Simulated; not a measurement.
# NiFe, LDA: a self-consistent calculation at fixed positions

Program: an electronic-structure code (development build), plane waves with its own PAW datasets. The cell is a known structure type with other elements put in, at an estimated volume. It was generated, and needn't be a real material.

## Input

Lengths are in Å, energies in eV and positions fractional. Keys for the starting density, mixing and convergence are left out.

```yaml
crystal:
  lattice:
    - [2.89619794, 0.0, 0.0]
    - [0.0, 2.89619794, 0.0]
    - [0.0, 0.0, 2.89619794]
  atoms:
    - { symbol: Ni, position: [0.0, 0.0, 0.0], spin: 1.12, spin_axis: [0.0, 0.0, 1.0] }
    - { symbol: Fe, position: [0.5, 0.5, 0.5], spin: 2.25, spin_axis: [0.44739, 0.0, -0.89434] }
kpoints:
  mp_grid: { grid: [6, 6, 6], shift: [0.0, 0.0, 0.0] }
magnetization:
  noncollinear: true
  spin_orbit: false
scf:
  occupations: { method: fermi_dirac }
hamiltonian:
  pseudopotentials: { kind: paw }
  xc: lda
basis:
  ecutwfc: 420
```

## Result

The moments were held by a constraint that the input above leaves out: spin_locking {"lock_directions": true}.

- Free energy: -10192.6442 eV per cell, -5096.3221 eV per atom (its zero depends on the PAW datasets)
- Energy extrapolated to zero smearing: -10192.5772 eV per cell
- Valence electrons: 34
- k-points at the start of the run: 20
- Spin: spinor wavefunctions
- Total spin moment of the cell: about (1.2, 0.0, -2.5) μB

Electrons near each atom are the smooth valence density's integral over a sphere (radii in Å: Ni 1.38, Fe 1.40). The spheres may overlap, only waves up to 11 Å⁻¹ are summed, and the values aren't ionic charges. The spin moments are the program's own, under a smooth weight round each atom that overlaps its neighbours', so an atom can show some of a neighbour's spin and they needn't add up to the total.

| Atom | Electrons | Spin moment (x, y, z), μB |
|---|---|---|
| Ni 1 | 17.72 | 0.03, 0.00, -0.06 |
| Fe 2 | 15.57 | 1.19, 0.00, -2.37 |

Long-wave Fourier components of the smooth valence density, as the integral over the cell of the density times exp(-iG·r), in electrons:

| h k l | d, Å | Re | Im |
|---|---|---|---|
| 0 0 1 | 2.896 | 2.22 | 0.00 |
| 0 1 0 | 2.896 | 2.22 | 0.00 |
| 1 0 0 | 2.896 | 2.22 | 0.00 |
| 0 1 1 | 2.048 | 19.2 | 0.00 |
| 0 1 -1 | 2.048 | 19.2 | 0.00 |
| 1 0 1 | 2.048 | 19.2 | 0.00 |
| 1 0 -1 | 2.048 | 19.2 | 0.00 |
| 1 1 0 | 2.048 | 19.2 | 0.00 |
| 1 -1 0 | 2.048 | 19.2 | 0.00 |
| 1 1 1 | 1.672 | 1.94 | 0.00 |
| 1 1 -1 | 1.672 | 1.94 | 0.00 |
| 1 -1 1 | 1.672 | 1.94 | 0.00 |
| 1 -1 -1 | 1.672 | 1.94 | 0.00 |
| 0 0 2 | 1.448 | 13.1 | 0.00 |
